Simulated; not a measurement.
# ClNSr3, a composed functional: a self-consistent calculation at fixed positions

Program: an electronic-structure code (development build), plane waves with its own PAW datasets. The cell is a known structure type with other elements put in, at an estimated volume. It was generated, and needn't be a real material.

## Input

Lengths are in Å, energies in eV and positions fractional. Keys for the starting density, mixing and convergence are left out.

```yaml
crystal:
  lattice:
    - [5.00859, 0.0, 0.0]
    - [0.0, 5.00859, 0.0]
    - [0.0, 0.0, 5.00859]
  atoms:
    - { symbol: Cl, position: [0.5, 0.5, 0.5] }
    - { symbol: "N", position: [0.0, 0.0, 0.0] }
    - { symbol: Sr, position: [0.0, 0.5, 0.5] }
    - { symbol: Sr, position: [0.5, 0.0, 0.5] }
    - { symbol: Sr, position: [0.5, 0.5, 0.0] }
kpoints:
  mp_grid: { grid: [2, 2, 2], shift: [0, 0, 0] }
magnetization:
  spin_polarized: false
scf:
  occupations: { method: fermi_dirac, width: 0.038 }
hamiltonian:
  pseudopotentials: { kind: paw }
  xc: { exchange: pbe, correlation: pbe, exx: { coeff: 0.44 } }
basis:
  ecutwfc: 420
```

## Result

The hybrid ran on the mesh above. Its free energy and density were then corrected to a 4×4×4 mesh, by adding the change that a PBE run showed between the two meshes.

- Free energy: -12105.8803 eV per cell, -2421.1761 eV per atom (its zero depends on the PAW datasets)
- Valence electrons: 42
- k-points at the start of the run: 4
- Spin: not polarised

Electrons near each atom are the smooth valence density's integral over a sphere (radii in Å: Cl 1.28, N 1.02, Sr 1.40). The spheres may overlap, only waves up to 11 Å⁻¹ are summed, and the values aren't ionic charges.

| Atom | Electrons |
|---|---|
| Cl 1 | 6.77 |
| N 2 | 4.29 |
| Sr 3 | 8.26 |
| Sr 4 | 8.26 |
| Sr 5 | 8.26 |

Long-wave Fourier components of the smooth valence density, as its integral over the cell times exp(-iG·r), in electrons:

| h k l | d, Å | Re | Im |
|---|---|---|---|
| 0 0 1 | 5.009 | -7.95 | 0.00 |
| 0 1 0 | 5.009 | -7.95 | 0.00 |
| 1 0 0 | 5.009 | -7.95 | 0.00 |
| 0 1 1 | 3.542 | 2.80 | 0.00 |
| 0 1 -1 | 3.542 | 2.80 | 0.00 |
| 1 0 1 | 3.542 | 2.80 | 0.00 |
| 1 0 -1 | 3.542 | 2.80 | 0.00 |
| 1 1 0 | 3.542 | 2.80 | 0.00 |
| 1 -1 0 | 3.542 | 2.80 | 0.00 |
| 1 1 1 | 2.892 | 13.2 | 0.00 |
| 1 1 -1 | 2.892 | 13.2 | 0.00 |
| 1 -1 1 | 2.892 | 13.2 | 0.00 |
| 1 -1 -1 | 2.892 | 13.2 | 0.00 |
| 0 0 2 | 2.504 | 16.1 | 0.00 |

This state isn't known to be the ground state.
